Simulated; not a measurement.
# S4In2Eu2, PBE with spin-orbit coupling: a self-consistent calculation at fixed positions

Program: an electronic-structure code (development build), plane waves with its own PAW datasets. The cell is a known structure type with other elements put in, at an estimated volume. It was generated, and needn't be a real material.

## Input

Lengths are in Å, energies in eV and positions fractional. Keys for the starting density, mixing and convergence are left out.

```yaml
crystal:
  lattice:
    - [1.7698248, 3.06542455, 0.0]
    - [-1.7698248, 3.06542455, 0.0]
    - [0.0, 0.0, 16.52833393]
  atoms:
    - { symbol: S, position: [0.0, 0.0, 0.156] }
    - { symbol: S, position: [0.0, 0.0, 0.656] }
    - { symbol: S, position: [0.0, 0.0, 0.344] }
    - { symbol: S, position: [0.0, 0.0, 0.844] }
    - { symbol: In, position: [0.0, 0.0, 0.5] }
    - { symbol: In, position: [0.0, 0.0, 0.0] }
    - { symbol: Eu, position: [0.3333, 0.3334, 0.25], spin: 7, spin_axis: [0.0, 0.0, 1.0] }
    - { symbol: Eu, position: [0.6666, 0.6667, 0.75], spin: 7, spin_axis: [0.0, 0.0, 1.0] }
kpoints:
  mp_grid: { grid: [6, 6, 1], shift: [0.0, 0.0, 0.0] }
magnetization:
  noncollinear: true
  spin_orbit: true
scf:
  occupations: { method: cold, width: 0.0122 }
hamiltonian:
  pseudopotentials: { kind: paw_fr }
  xc: pbe
basis:
  ecutwfc: 420
```

## Result

- Free energy: -32364.6945 eV per cell, -4045.5868 eV per atom (its zero depends on the PAW datasets)
- Energy extrapolated to zero smearing: -32364.6945 eV per cell
- Valence electrons: 84
- k-points at the start of the run: 21
- Spin: spinor wavefunctions
- Total spin moment of the cell: about (0.0, 0.0, 12.1) μB

Electrons near each atom are the smooth valence density's integral over a sphere (radii in Å: S 1.32, In 1.40, Eu 1.40). The spheres may overlap, only waves up to 11 Å⁻¹ are summed, and the values aren't ionic charges. The spin moments are the program's own, under a smooth weight round each atom that overlaps its neighbours', so an atom can show some of a neighbour's spin and they needn't add up to the total.

| Atom | Electrons | Spin moment (x, y, z), μB |
|---|---|---|
| S 1 | 5.54 | 0.00, 0.00, -0.06 |
| S 2 | 5.54 | 0.00, 0.00, -0.06 |
| S 3 | 5.54 | 0.00, 0.00, -0.06 |
| S 4 | 5.54 | 0.00, 0.00, -0.06 |
| In 5 | 11.32 | 0.00, 0.00, -0.02 |
| In 6 | 11.32 | 0.00, 0.00, -0.02 |
| Eu 7 | 15.18 | 0.00, 0.00, 5.94 |
| Eu 8 | 15.18 | 0.00, 0.00, 5.94 |

Long-wave Fourier components of the smooth valence density, as its integral over the cell times exp(-iG·r), in electrons:

| h k l | d, Å | Re | Im |
|---|---|---|---|
| 0 0 2 | 8.264 | -15.5 | 0.00 |
| 0 0 4 | 4.132 | 31.7 | 0.00 |
| 0 1 0 | 3.065 | 16.5 | 0.00 |
| 1 0 0 | 3.065 | 16.5 | 0.00 |
| 1 1 0 | 3.065 | 16.5 | 0.00 |
| 0 1 1 | 3.014 | -16.9 | 0.01 |
| 0 1 -1 | 3.014 | 16.9 | -0.01 |
| 1 0 1 | 3.014 | -16.9 | -0.01 |
| 1 0 -1 | 3.014 | 16.9 | 0.01 |
| 1 1 1 | 3.014 | 16.9 | 0.00 |
| 1 1 -1 | 3.014 | -16.9 | 0.00 |
| 0 1 2 | 2.874 | 19.9 | 0.00 |
| 0 1 -2 | 2.874 | 19.9 | 0.00 |
| 1 0 2 | 2.874 | 19.9 | 0.00 |

This state isn't known to be the ground state.
